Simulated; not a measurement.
# Fe2Zr6, r2SCAN: a self-consistent calculation at fixed positions

Program: an electronic-structure code (development build), plane waves with its own PAW datasets. The cell is strained, with displaced atoms. It was generated, and needn't be a real material.

## Input

Lengths are in Å, energies in eV and positions fractional. Keys for the starting density, mixing and convergence are left out.

```yaml
crystal:
  lattice:
    - [3.319405, 0.000176, -0.012109]
    - [1.659411, -5.450013, -0.023385]
    - [0.032177, -0.027894, -8.919694]
  atoms:
    - { symbol: Fe, position: [0.735974, 0.473166, 0.753503] }
    - { symbol: Fe, position: [0.204859, 0.526917, 0.241912] }
    - { symbol: Zr, position: [0.433638, 0.136353, 0.763422] }
    - { symbol: Zr, position: [0.571816, 0.863997, 0.246106] }
    - { symbol: Zr, position: [0.145781, 0.741241, 0.949488] }
    - { symbol: Zr, position: [0.900959, 0.27493, 0.438514] }
    - { symbol: Zr, position: [0.82917, 0.235664, 0.050595] }
    - { symbol: Zr, position: [0.083405, 0.731118, 0.557883] }
kpoints:
  mp_grid: { grid: [6, 4, 2], shift: [0.5, 0.0, 0.5] }
magnetization:
  spin_polarized: false
scf:
  occupations: { method: fermi_dirac }
  lower_state_search: "off"
hamiltonian:
  pseudopotentials: { kind: paw }
  xc: r2scan
basis:
  ecutwfc: 500
```

## Result

- Free energy: -34140.6040 eV per cell, -4267.5755 eV per atom (its zero depends on the PAW datasets)
- Energy extrapolated to zero smearing: -34140.4355 eV per cell
- Valence electrons: 104
- k-points at the start of the run: 24
- Spin: not polarised

Electrons near each atom are the smooth valence density's integral over a sphere (radii in Å: Fe 1.40, Zr 1.40). The spheres may overlap, only waves up to 11 Å⁻¹ are summed, and the values aren't ionic charges.

| Atom | Electrons |
|---|---|
| Fe 1 | 15.93 |
| Fe 2 | 15.94 |
| Zr 3 | 10.19 |
| Zr 4 | 10.20 |
| Zr 5 | 10.06 |
| Zr 6 | 9.99 |
| Zr 7 | 10.08 |
| Zr 8 | 9.97 |

Long-wave Fourier components of the smooth valence density, as its integral over the cell times exp(-iG·r), in electrons:

| h k l | d, Å | Re | Im |
|---|---|---|---|
| 0 0 1 | 8.919 | 2.75 | -0.26 |
| 0 1 0 | 5.450 | -18.2 | 0.06 |
| 0 1 1 | 4.664 | 8.27 | -0.73 |
| 0 1 -1 | 4.638 | -3.96 | -0.13 |
| 0 0 2 | 4.460 | -18.1 | 0.52 |
| 0 1 2 | 3.462 | 16.8 | 0.64 |
| 0 1 -2 | 3.441 | 11.6 | -0.26 |
| 1 0 0 | 3.175 | 8.25 | 1.70 |
| 1 1 0 | 3.175 | 6.03 | 2.29 |
| 1 1 1 | 3.000 | 16.1 | 5.66 |
| 1 0 1 | 2.996 | -15.6 | -4.48 |
| 1 0 -1 | 2.987 | 8.70 | 3.69 |
| 1 1 -1 | 2.983 | -7.77 | -2.17 |
| 0 0 3 | 2.973 | -2.66 | -0.10 |

This state isn't known to be the ground state.
